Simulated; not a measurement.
# O6La2Co2, r2SCAN: a self-consistent calculation at fixed positions

Program: an electronic-structure code (development build), plane waves with its own PAW datasets. The cell is strained, with displaced atoms. It was generated, and needn't be a real material.

## Input

Lengths are in Å, energies in eV and positions fractional. Keys for the starting density, mixing and convergence are left out.

```yaml
crystal:
  lattice:
    - [2.687116, 2.842307, 4.014999]
    - [2.544493, -2.652981, 3.977808]
    - [5.34533, 0.140772, 0.018637]
  atoms:
    - { symbol: O, position: [0.66125, 0.328709, 0.251365] }
    - { symbol: O, position: [0.310623, 0.695722, 0.738473] }
    - { symbol: La, position: [0.232107, 0.754122, 0.261199] }
    - { symbol: La, position: [0.713292, 0.280423, 0.761882] }
    - { symbol: O, position: [0.28681, 0.181935, 0.787945] }
    - { symbol: O, position: [0.802556, 0.733985, 0.708064] }
    - { symbol: O, position: [0.756261, 0.781028, 0.211357] }
    - { symbol: O, position: [0.204922, 0.266716, 0.26417] }
    - { symbol: Co, position: [0.502061, 0.006262, 0.50382] }
    - { symbol: Co, position: [0.003068, 0.479578, 0.009188] }
kpoints:
  mp_grid: { grid: [4, 4, 4], shift: [0.5, 0.0, 0.5] }
magnetization:
  spin_polarized: false
scf:
  occupations: { method: fermi_dirac, width: 0.0237 }
  lower_state_search: "off"
hamiltonian:
  pseudopotentials: { kind: paw }
  xc: r2scan
basis:
  ecutwfc: 500
```

## Result

- Free energy: -26212.3746 eV per cell, -2621.2375 eV per atom (its zero depends on the PAW datasets)
- Energy extrapolated to zero smearing: -26212.3745 eV per cell
- Valence electrons: 92
- k-points at the start of the run: 32
- Spin: not polarised

Electrons near each atom are the smooth valence density's integral over a sphere (radii in Å: O 0.95, La 1.40, Co 1.39). The spheres may overlap, only waves up to 11 Å⁻¹ are summed, and the values aren't ionic charges.

| Atom | Electrons |
|---|---|
| O 1 | 5.71 |
| O 2 | 5.72 |
| La 3 | 8.16 |
| La 4 | 8.19 |
| O 5 | 5.80 |
| O 6 | 5.70 |
| O 7 | 5.72 |
| O 8 | 5.73 |
| Co 9 | 17.58 |
| Co 10 | 17.51 |

Long-wave Fourier components of the smooth valence density, as the integral over the cell of the density times exp(-iG·r), in electrons:

| h k l | d, Å | Re | Im |
|---|---|---|---|
| 1 0 0 | 4.549 | -3.42 | -0.59 |
| 0 1 0 | 4.494 | -3.17 | -1.53 |
| 0 0 1 | 4.460 | 0.27 | -0.67 |
| 1 1 1 | 4.414 | -0.14 | -1.80 |
| 1 1 0 | 3.987 | -26.0 | 0.54 |
| 1 0 1 | 3.932 | 24.9 | -3.56 |
| 0 1 1 | 3.731 | -25.1 | -1.31 |
| 2 1 1 | 2.801 | -23.6 | 2.18 |
| 0 1 -1 | 2.798 | -21.5 | -4.28 |
| 1 0 -1 | 2.747 | 22.0 | 2.15 |
| 1 -1 0 | 2.745 | -20.0 | -3.46 |
| 1 2 1 | 2.702 | 22.3 | -0.08 |
| 1 1 2 | 2.670 | -21.8 | 2.25 |
| 2 1 0 | 2.405 | -8.61 | -1.81 |

This state isn't known to be the ground state. Spin polarisation was switched off, and a magnetic state may lie much lower.
